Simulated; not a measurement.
# PdCoO2, PBE with spin-orbit coupling: a self-consistent calculation at fixed positions

Program: an electronic-structure code (development build), plane waves with its own PAW datasets. The cell matches entry 4515175 of the Crystallography Open Database, at 1.001 times its volume per atom.

## Input

Lengths are in Å, energies in eV and positions fractional. Keys for the starting density, mixing and convergence are left out.

```yaml
crystal:
  lattice:
    - [1.42302, 2.46474, 0.0]
    - [-1.42302, 2.46474, 0.0]
    - [0.0, -1.64316, 5.962178]
  atoms:
    - { symbol: Pd, position: [0.0, 0.0, 0.0], spin: 1, spin_axis: [0.0, -0.26569, 0.96406] }
    - { symbol: Co, position: [0.5, 0.5, 0.5], spin: 3, spin_axis: [0.0, -0.26569, 0.96406] }
    - { symbol: O, position: [0.11215, 0.11215, 0.33645] }
    - { symbol: O, position: [0.88785, 0.88785, 0.66355] }
kpoints:
  mp_grid: { grid: [7, 7, 3], shift: [0.0, 0.0, 0.0] }
magnetization:
  noncollinear: true
  spin_orbit: true
scf:
  occupations: { method: fermi_dirac }
hamiltonian:
  pseudopotentials: { kind: paw_fr }
  xc: pbe
basis:
  ecutwfc: 420
```

## Result

- Free energy: -13234.6257 eV per cell, -3308.6564 eV per atom (its zero depends on the PAW datasets)
- Energy extrapolated to zero smearing: -13234.6002 eV per cell
- Valence electrons: 47
- k-points at the start of the run: 44
- Spin: spinor wavefunctions, with every site's spin moment under 0.01 μB

Electrons near each atom are the smooth valence density's integral over a sphere (radii in Å: Pd 1.40, Co 1.39, O 0.95). The spheres may overlap, only waves up to 11 Å⁻¹ are summed, and the values aren't ionic charges.

| Atom | Electrons |
|---|---|
| Pd 1 | 17.39 |
| Co 2 | 17.91 |
| O 3 | 5.72 |
| O 4 | 5.72 |

Long-wave Fourier components of the smooth valence density, as its integral over the cell times exp(-iG·r), in electrons:

| h k l | d, Å | Re | Im |
|---|---|---|---|
| 0 0 1 | 5.962 | -5.30 | 0.00 |
| 0 0 2 | 2.981 | 20.0 | 0.00 |
| 0 1 0 | 2.442 | 4.10 | 0.00 |
| 1 0 0 | 2.442 | 4.10 | 0.00 |
| 1 1 -1 | 2.442 | 4.10 | 0.00 |
| 0 1 -1 | 2.376 | 21.3 | 0.00 |
| 1 0 -1 | 2.376 | 21.3 | 0.00 |
| 1 1 0 | 2.376 | 21.3 | 0.00 |
| 0 1 1 | 2.159 | 12.2 | 0.00 |
| 1 0 1 | 2.159 | 12.2 | 0.00 |
| 1 1 -2 | 2.159 | 12.2 | 0.00 |
| 0 1 -2 | 2.030 | -7.75 | 0.00 |
| 1 0 -2 | 2.030 | -7.75 | 0.00 |
| 1 1 1 | 2.030 | -7.75 | 0.00 |

This state isn't known to be the ground state.
